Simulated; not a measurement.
# Ga2Se4CdO4Tl2Al2, r2SCAN: a self-consistent calculation at fixed positions

Program: an electronic-structure code (development build), plane waves with its own PAW datasets. The cell is a stack of two films. It was generated, and needn't be a real material.

## Input

Lengths are in Å, energies in eV and positions fractional. Keys for the starting density, mixing and convergence are left out.

```yaml
crystal:
  lattice:
    - [5.429183, 0.006601, 0.134639]
    - [0.006483, 5.495993, 0.013344]
    - [0.236862, 0.023893, 9.48524]
  atoms:
    - { symbol: Ga, position: [0.215695, 0.130736, 0.057763] }
    - { symbol: Se, position: [0.953268, 0.431338, 0.15582] }
    - { symbol: Se, position: [0.430542, 0.366355, 0.462636] }
    - { symbol: Se, position: [0.4849, 0.828565, 0.168616] }
    - { symbol: Se, position: [0.013392, 0.900296, 0.460555] }
    - { symbol: Ga, position: [0.219861, 0.629218, 0.310696] }
    - { symbol: Cd, position: [0.71634, 0.130194, 0.318199] }
    - { symbol: O, position: [0.514029, 0.261636, 0.608488] }
    - { symbol: O, position: [0.276368, 0.009673, 0.827421] }
    - { symbol: O, position: [0.517047, 0.764723, 0.611953] }
    - { symbol: O, position: [0.789664, 0.008938, 0.818675] }
    - { symbol: Tl, position: [0.536468, 0.518682, 0.931055] }
    - { symbol: Tl, position: [0.020238, 0.526074, 0.715249] }
    - { symbol: Al, position: [0.535709, 0.007936, 0.725066] }
    - { symbol: Al, position: [0.021776, 0.004573, 0.923019] }
kpoints:
  mp_grid: { grid: [4, 4, 2], shift: [0.5, 0.0, 0.5] }
magnetization:
  spin_polarized: false
scf:
  occupations: { method: fermi_dirac, width: 0.0376 }
  lower_state_search: "off"
hamiltonian:
  pseudopotentials: { kind: paw }
  xc: r2scan
basis:
  ecutwfc: 500
```

## Result

- Free energy: -64030.9807 eV per cell, -4268.7320 eV per atom (its zero depends on the PAW datasets)
- Energy extrapolated to zero smearing: -64030.9657 eV per cell
- Valence electrons: 166
- k-points at the start of the run: 16
- Spin: not polarised

Electrons near each atom are the smooth valence density's integral over a sphere (radii in Å: Ga 1.40, Se 1.40, Cd 1.40, O 0.95, Tl 1.40, Al 1.40). The spheres may overlap, only waves up to 11 Å⁻¹ are summed, and the values aren't ionic charges.

| Atom | Electrons |
|---|---|
| Ga 1 | 12.57 |
| Se 2 | 15.21 |
| Se 3 | 16.19 |
| Se 4 | 15.32 |
| Se 5 | 15.10 |
| Ga 6 | 12.48 |
| Cd 7 | 19.01 |
| O 8 | 6.00 |
| O 9 | 5.94 |
| O 10 | 5.62 |
| O 11 | 5.91 |
| Tl 12 | 11.23 |
| Tl 13 | 11.14 |
| Al 14 | 5.03 |
| Al 15 | 4.93 |

Long-wave Fourier components of the smooth valence density, as its integral over the cell times exp(-iG·r), in electrons:

| h k l | d, Å | Re | Im |
|---|---|---|---|
| 0 0 1 | 9.476 | -8.42 | -28.1 |
| 0 1 0 | 5.496 | 2.19 | -6.08 |
| 1 0 0 | 5.424 | -8.66 | -7.36 |
| 1 0 1 | 4.812 | 2.55 | -4.62 |
| 0 1 1 | 4.764 | -4.39 | -4.12 |
| 0 1 -1 | 4.744 | 1.32 | 3.12 |
| 0 0 2 | 4.738 | -6.52 | 3.44 |
| 1 0 -1 | 4.610 | 0.62 | -2.83 |
| 1 1 0 | 3.865 | 9.17 | 10.2 |
| 1 -1 0 | 3.856 | -10.8 | 6.13 |
| 1 0 2 | 3.660 | -14.4 | -15.3 |
| 1 1 1 | 3.628 | -19.3 | -53.9 |
| 1 -1 1 | 3.612 | 14.6 | 29.9 |
| 0 1 2 | 3.597 | 5.98 | 1.17 |

This state isn't known to be the ground state.
